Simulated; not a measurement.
# Sb2Yb2Pd2, BLYP: a self-consistent calculation at fixed positions

Program: an electronic-structure code (development build), plane waves with its own PAW datasets. The cell matches entry 7222617 of the Crystallography Open Database, at 1.025 times its volume per atom.

## Input

Lengths are in Å, energies in eV and positions fractional. Keys for the starting density, mixing and convergence are left out.

```yaml
crystal:
  lattice:
    - [0.0, 3.25462438, 3.25462438]
    - [6.50924875, 0.0, 6.50924875]
    - [3.25462438, 3.25462438, 0.0]
  atoms:
    - { symbol: Sb, position: [0.5, 0.25, 0.5] }
    - { symbol: Sb, position: [0.5, 0.75, 0.5] }
    - { symbol: Yb, position: [0.0, 0.0, 0.0], spin: 1.0 }
    - { symbol: Yb, position: [0.0, 0.5, 0.0], spin: 1.0 }
    - { symbol: Pd, position: [0.25, 0.125, 0.25], spin: 1.0 }
    - { symbol: Pd, position: [0.25, 0.625, 0.25], spin: 1.0 }
kpoints:
  mp_grid: { grid: [5, 3, 5], shift: [0.5, 0.5, 0.5] }
magnetization:
  spin_polarized: true
scf:
  occupations: { method: fermi_dirac }
hamiltonian:
  pseudopotentials: { kind: paw }
  xc: blyp
basis:
  ecutwfc: 420
```

## Result

- Free energy: -54619.4354 eV per cell, -9103.2392 eV per atom (its zero depends on the PAW datasets)
- Energy extrapolated to zero smearing: -54619.2573 eV per cell
- Valence electrons: 114
- k-points at the start of the run: 24
- Spin: collinear
- Total spin moment of the cell: about 0.4 μB

Electrons near each atom are the smooth valence density's integral over a sphere (radii in Å: Sb 1.40, Yb 1.40, Pd 1.40). The spheres may overlap, only waves up to 11 Å⁻¹ are summed, and the values aren't ionic charges. The spin moments are the program's own, from other spheres that don't overlap.

| Atom | Electrons | Spin moment, μB |
|---|---|---|
| Sb 1 | 13.25 | 0.00 |
| Sb 2 | 13.25 | 0.00 |
| Yb 3 | 22.13 | 0.17 |
| Yb 4 | 22.13 | 0.17 |
| Pd 5 | 17.52 | 0.00 |
| Pd 6 | 17.52 | 0.00 |

Long-wave Fourier components of the smooth valence density, as its integral over the cell times exp(-iG·r), in electrons:

| h k l | d, Å | Re | Im |
|---|---|---|---|
| 1 0 0 | 3.758 | 15.9 | -27.2 |
| 1 2 1 | 3.758 | 15.9 | 27.2 |
| 0 0 1 | 3.758 | 15.9 | -27.2 |
| 0 2 0 | 3.758 | 15.9 | -27.2 |
| 1 2 0 | 3.255 | 28.6 | 0.00 |
| 0 2 1 | 3.255 | 28.6 | 0.00 |
| 1 0 1 | 3.255 | 28.6 | 0.00 |
| 1 0 -1 | 2.301 | 58.8 | 0.00 |
| 1 2 2 | 2.301 | 58.8 | 0.00 |
| 2 2 1 | 2.301 | 58.8 | 0.00 |
| 0 2 -1 | 2.301 | 58.8 | 0.00 |
| 1 4 1 | 2.301 | 58.8 | 0.00 |
| 1 -2 0 | 2.301 | 58.8 | 0.00 |
| 2 2 0 | 1.963 | 11.9 | 14.2 |

This state isn't known to be the ground state.
